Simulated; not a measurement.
# B4Ce2Li2, PBE: a self-consistent calculation at fixed positions

Program: an electronic-structure code (development build), plane waves with its own PAW datasets. The cell is a known structure type with other elements put in, at an estimated volume. It was generated, and needn't be a real material.

## Input

Lengths are in Å, energies in eV and positions fractional. Keys for the starting density, mixing and convergence are left out.

```yaml
crystal:
  lattice:
    - [1.71673658, 2.97347708, 0.0]
    - [5.15021176, -2.97347708, 0.0]
    - [-1.71673759, 0.99115937, 5.85417896]
  atoms:
    - { symbol: B, position: [0.0, 0.26, 0.78] }
    - { symbol: B, position: [0.5, 0.76, 0.78] }
    - { symbol: B, position: [0.0, 0.74, 0.22] }
    - { symbol: B, position: [0.5, 0.24, 0.22] }
    - { symbol: Ce, position: [0.0, 0.0, 0.0] }
    - { symbol: Ce, position: [0.5, 0.5, 0.0] }
    - { symbol: Li, position: [0.0, 0.5, 0.5] }
    - { symbol: Li, position: [0.5, 0.0, 0.5] }
kpoints:
  mp_grid: { grid: [5, 3, 3], shift: [0.0, 0.0, 0.5] }
magnetization:
  spin_polarized: true
scf:
  occupations: { method: fermi_dirac }
hamiltonian:
  pseudopotentials: { kind: paw }
  xc: pbe
basis:
  ecutwfc: 420
```

## Result

- Free energy: -14175.9473 eV per cell, -1771.9934 eV per atom (its zero depends on the PAW datasets)
- Energy extrapolated to zero smearing: -14175.8377 eV per cell
- Valence electrons: 42
- k-points at the start of the run: 15
- Spin: collinear, with every site's spin moment under 0.01 μB

Electrons near each atom are the smooth valence density's integral over a sphere (radii in Å: B 1.15, Ce 1.40, Li 1.40). The spheres may overlap, only waves up to 11 Å⁻¹ are summed, and the values aren't ionic charges.

| Atom | Electrons |
|---|---|
| B 1 | 2.66 |
| B 2 | 2.66 |
| B 3 | 2.66 |
| B 4 | 2.66 |
| Ce 5 | 9.93 |
| Ce 6 | 9.93 |
| Li 7 | 2.69 |
| Li 8 | 2.69 |

Long-wave Fourier components of the smooth valence density, as its integral over the cell times exp(-iG·r), in electrons:

| h k l | d, Å | Re | Im |
|---|---|---|---|
| 0 0 1 | 5.854 | 15.1 | 0.00 |
| 1 1 0 | 2.932 | 4.59 | 0.00 |
| 1 -1 0 | 2.932 | 4.59 | 0.00 |
| 0 2 -1 | 2.932 | 4.60 | 0.00 |
| 0 0 2 | 2.927 | 7.69 | 0.00 |
| 1 1 -1 | 2.816 | 6.83 | 0.00 |
| 1 -1 1 | 2.816 | 6.83 | 0.00 |
| 0 2 0 | 2.816 | 6.83 | 0.00 |
| 0 2 -2 | 2.462 | 12.7 | 0.00 |
| 1 -1 -1 | 2.462 | 12.7 | 0.00 |
| 1 1 1 | 2.462 | 12.7 | 0.00 |
| 1 1 -2 | 2.269 | 0.48 | 0.00 |
| 1 -1 2 | 2.269 | 0.48 | 0.00 |
| 0 2 1 | 2.269 | 0.48 | 0.00 |

This state isn't known to be the ground state. An open f shell has many self-consistent states, and a run often ends in a higher one.
